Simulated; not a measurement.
# CoPd5AuAs4, r2SCAN +U: a self-consistent calculation at fixed positions

Program: an electronic-structure code (development build), plane waves with its own PAW datasets. The cell is a crystal's, with a point defect. It was generated, and needn't be a real material.

## Input

Lengths are in Å, energies in eV and positions fractional. Keys for the starting density, mixing and convergence are left out.

```yaml
crystal:
  lattice:
    - [3.586451, 6.164532, -0.016728]
    - [-3.738796, 6.252488, 0.023513]
    - [-0.019991, 0.001946, 3.462447]
  atoms:
    - { symbol: Co, position: [0.994131, 0.996369, 0.018356] }
    - { symbol: Pd, position: [0.574117, 0.920053, 0.93509] }
    - { symbol: Pd, position: [0.921727, 0.554246, 0.980044] }
    - { symbol: Pd, position: [0.522085, 0.533963, 0.020217] }
    - { symbol: Pd, position: [0.208035, 0.593283, 0.477738] }
    - { symbol: Pd, position: [0.63833, 0.179947, 0.519492] }
    - { symbol: Au, position: [0.181153, 0.197881, 0.515987] }
    - { symbol: As, position: [0.352544, 0.326656, 0.998751] }
    - { symbol: As, position: [0.779183, 0.403214, 0.543925] }
    - { symbol: As, position: [0.381451, 0.820291, 0.474353] }
    - { symbol: As, position: [0.789385, 0.814323, 0.494996] }
kpoints:
  mp_grid: { grid: [3, 3, 5], shift: [0.0, 0.5, 0.5] }
magnetization:
  spin_polarized: false
scf:
  occupations: { method: fermi_dirac }
  lower_state_search: "off"
hamiltonian:
  pseudopotentials: { kind: paw }
  xc: r2scan
  hubbard:
    projectors: all-electron-ortho-atomic
    sites:
      - { species: Co, l: d, u_eff: 2.55 }
      - { species: Pd, l: d, u_eff: 2.09 }
basis:
  ecutwfc: 500
```

## Result

- Free energy: -72672.4489 eV per cell, -6606.5863 eV per atom (its zero depends on the PAW datasets)
- Energy extrapolated to zero smearing: -72672.3513 eV per cell
- Valence electrons: 186
- k-points at the start of the run: 23
- Spin: not polarised

Electrons near each atom are the smooth valence density's integral over a sphere (radii in Å: Co 1.39, Pd 1.40, Au 1.40, As 1.40). The spheres may overlap, only waves up to 11 Å⁻¹ are summed, and the values aren't ionic charges.

| Atom | Electrons |
|---|---|
| Co 1 | 16.14 |
| Pd 2 | 18.19 |
| Pd 3 | 17.81 |
| Pd 4 | 17.94 |
| Pd 5 | 17.70 |
| Pd 6 | 17.85 |
| Au 7 | 18.15 |
| As 8 | 14.77 |
| As 9 | 14.73 |
| As 10 | 14.50 |
| As 11 | 15.23 |

Eigenvalues of the Hubbard occupation matrices (for one spin):

- Co 1 3d: 0.48 0.77 0.88 0.93 0.98
- Pd 2 4d: 0.86 0.93 0.95 0.96 0.97
- Pd 3 4d: 0.87 0.94 0.94 0.96 0.98
- Pd 4 4d: 0.87 0.92 0.94 0.95 0.98
- Pd 5 4d: 0.91 0.93 0.95 0.96 0.97
- Pd 6 4d: 0.90 0.91 0.93 0.96 0.98

Long-wave Fourier components of the smooth valence density, as its integral over the cell times exp(-iG·r), in electrons:

| h k l | d, Å | Re | Im |
|---|---|---|---|
| 0 1 0 | 6.376 | -8.54 | 0.28 |
| 1 0 0 | 6.242 | -11.8 | 5.56 |
| 1 1 0 | 6.207 | -8.41 | 5.99 |
| 1 -1 0 | 3.662 | 4.88 | 5.37 |
| 1 2 0 | 3.641 | -2.11 | -4.61 |
| 2 1 0 | 3.566 | -5.17 | -6.13 |
| 0 0 1 | 3.462 | -8.99 | 5.61 |
| 0 2 0 | 3.188 | 11.1 | 3.77 |
| 2 0 0 | 3.121 | -2.77 | -0.46 |
| 2 2 0 | 3.104 | 9.51 | -4.80 |
| 0 1 1 | 3.056 | -0.04 | 7.50 |
| 1 0 -1 | 3.039 | 5.90 | 7.07 |
| 0 1 -1 | 3.030 | -8.66 | 3.48 |
| 1 1 1 | 3.025 | -0.02 | -6.65 |

This state isn't known to be the ground state.
